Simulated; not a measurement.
# Th3N4, RPBE: a self-consistent calculation at fixed positions

Program: an electronic-structure code (development build), plane waves with its own PAW datasets. The cell is a known structure type with other elements put in, at an estimated volume, with no exact symmetry. It was generated, and needn't be a real material.

## Input

Lengths are in Å, energies in eV and positions fractional. Keys for the starting density, mixing and convergence are left out.

```yaml
crystal:
  lattice:
    - [0.83192181, -1.76780503, -3.33056512]
    - [0.03252819, 2.0104363, -3.36553195]
    - [8.95257516, 1.84545411, 3.28488772]
  atoms:
    - { symbol: Th, position: [0.23962, 0.201884, 0.667588] }
    - { symbol: Th, position: [0.782577, 0.806717, 0.333496] }
    - { symbol: "N", position: [0.127933, 0.159284, 0.412598] }
    - { symbol: "N", position: [0.86084, 0.866441, 0.589354] }
    - { symbol: Th, position: [0.008113, 0.982209, 0.997495] }
    - { symbol: "N", position: [0.389929, 0.393359, 0.171775] }
    - { symbol: "N", position: [0.601589, 0.63143, 0.827653] }
kpoints:
  mp_grid: { grid: [5, 5, 2], shift: [0.0, 0.5, 0.5] }
magnetization:
  spin_polarized: false
scf:
  occupations: { method: gaussian, width: 0.0124 }
  lower_state_search: "off"
hamiltonian:
  pseudopotentials: { kind: paw }
  xc: rpbe
basis:
  ecutwfc: 420
```

## Result

- Free energy: -41306.7517 eV per cell, -5900.9645 eV per atom (its zero depends on the PAW datasets)
- Energy extrapolated to zero smearing: -41306.7515 eV per cell
- Valence electrons: 56
- k-points at the start of the run: 25
- Spin: not polarised

Electrons near each atom are the smooth valence density's integral over a sphere (radii in Å: Th 1.40, N 1.02). The spheres may overlap, only waves up to 11 Å⁻¹ are summed, and the values aren't ionic charges.

| Atom | Electrons |
|---|---|
| Th 1 | 8.73 |
| Th 2 | 8.71 |
| N 3 | 4.93 |
| N 4 | 4.94 |
| Th 5 | 8.43 |
| N 6 | 4.67 |
| N 7 | 4.69 |

Long-wave Fourier components of the smooth valence density, as its integral over the cell times exp(-iG·r), in electrons:

| h k l | d, Å | Re | Im |
|---|---|---|---|
| 0 0 1 | 9.495 | -3.79 | 0.26 |
| 0 0 2 | 4.748 | -1.13 | 0.21 |
| 0 1 0 | 3.357 | 6.90 | 0.50 |
| 1 1 -1 | 3.345 | 4.38 | 0.29 |
| 1 0 0 | 3.310 | 5.02 | -0.31 |
| 1 1 0 | 3.302 | -4.03 | 1.09 |
| 0 1 -1 | 3.282 | -3.42 | 0.56 |
| 1 0 -1 | 3.229 | -3.98 | 0.24 |
| 0 0 3 | 3.165 | 6.44 | 0.06 |
| 0 1 1 | 3.061 | -4.19 | 1.47 |
| 1 0 1 | 3.031 | -3.16 | -1.00 |
| 1 1 -2 | 3.026 | -2.80 | 0.10 |
| 1 1 1 | 2.933 | 13.8 | -0.54 |
| 0 1 -2 | 2.897 | 11.8 | -0.14 |

This state isn't known to be the ground state.
